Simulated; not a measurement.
# Rb2YBr6Na, a composed functional: a self-consistent calculation at fixed positions

Program: an electronic-structure code (development build), plane waves with its own PAW datasets. The cell is a known structure type with other elements put in, at an estimated volume. It was generated, and needn't be a real material.

## Input

Lengths are in Å, energies in eV and positions fractional. Keys for the starting density, mixing and convergence are left out.

```yaml
crystal:
  lattice:
    - [0.0, 5.564396, 5.564396]
    - [5.564396, 0.0, 5.564396]
    - [5.564396, 5.564396, 0.0]
  atoms:
    - { symbol: Rb, position: [0.25, 0.25, 0.25] }
    - { symbol: Rb, position: [0.75, 0.75, 0.75] }
    - { symbol: "Y", position: [0.0, 0.0, 0.0] }
    - { symbol: Br, position: [0.7561, 0.2439, 0.2439] }
    - { symbol: Br, position: [0.2439, 0.7561, 0.2439] }
    - { symbol: Br, position: [0.2439, 0.7561, 0.7561] }
    - { symbol: Br, position: [0.7561, 0.2439, 0.7561] }
    - { symbol: Br, position: [0.2439, 0.2439, 0.7561] }
    - { symbol: Br, position: [0.7561, 0.7561, 0.2439] }
    - { symbol: Na, position: [0.5, 0.5, 0.5] }
kpoints:
  mp_grid: { grid: [2, 2, 2], shift: [0, 0, 0] }
magnetization:
  spin_polarized: false
scf:
  occupations: { method: cold, width: 0.0403 }
hamiltonian:
  pseudopotentials: { kind: paw }
  xc:
    exchange: pbe
    correlation: pbe
    exx: { coeff: 0.45, omega: 0.335 }
basis:
  ecutwfc: 420
```

## Result

The hybrid ran on the mesh above. Its free energy and density were then corrected to a 3×3×3 mesh, by adding the change that a PBE run showed between the two meshes.

- Free energy: -28621.8822 eV per cell, -2862.1882 eV per atom (its zero depends on the PAW datasets)
- Valence electrons: 80
- k-points at the start of the run: 3
- Spin: not polarised

Electrons near each atom are the smooth valence density's integral over a sphere (radii in Å: Rb 1.40, Y 1.40, Br 1.40, Na 1.40). The spheres may overlap, only waves up to 11 Å⁻¹ are summed, and the values aren't ionic charges.

| Atom | Electrons |
|---|---|
| Rb 1 | 7.42 |
| Rb 2 | 7.42 |
| Y 3 | 8.82 |
| Br 4 | 6.18 |
| Br 5 | 6.18 |
| Br 6 | 6.18 |
| Br 7 | 6.18 |
| Br 8 | 6.18 |
| Br 9 | 6.18 |
| Na 10 | 8.28 |

Long-wave Fourier components of the smooth valence density, as its integral over the cell times exp(-iG·r), in electrons:

| h k l | d, Å | Re | Im |
|---|---|---|---|
| 0 1 0 | 6.425 | 2.05 | 0.00 |
| 1 0 0 | 6.425 | 2.05 | 0.00 |
| 0 0 1 | 6.425 | 2.05 | 0.00 |
| 1 1 1 | 6.425 | 2.05 | 0.00 |
| 0 1 1 | 5.564 | 13.7 | 0.00 |
| 1 0 1 | 5.564 | 13.7 | 0.00 |
| 1 1 0 | 5.564 | 13.7 | 0.00 |
| 0 1 -1 | 3.935 | 16.3 | 0.00 |
| 1 0 -1 | 3.935 | 16.3 | 0.00 |
| 1 1 2 | 3.935 | 16.3 | 0.00 |
| 1 2 1 | 3.935 | 16.3 | 0.00 |
| 1 -1 0 | 3.935 | 16.3 | 0.00 |
| 2 1 1 | 3.935 | 16.3 | 0.00 |
| 0 2 1 | 3.356 | -1.40 | 0.00 |

This state isn't known to be the ground state.
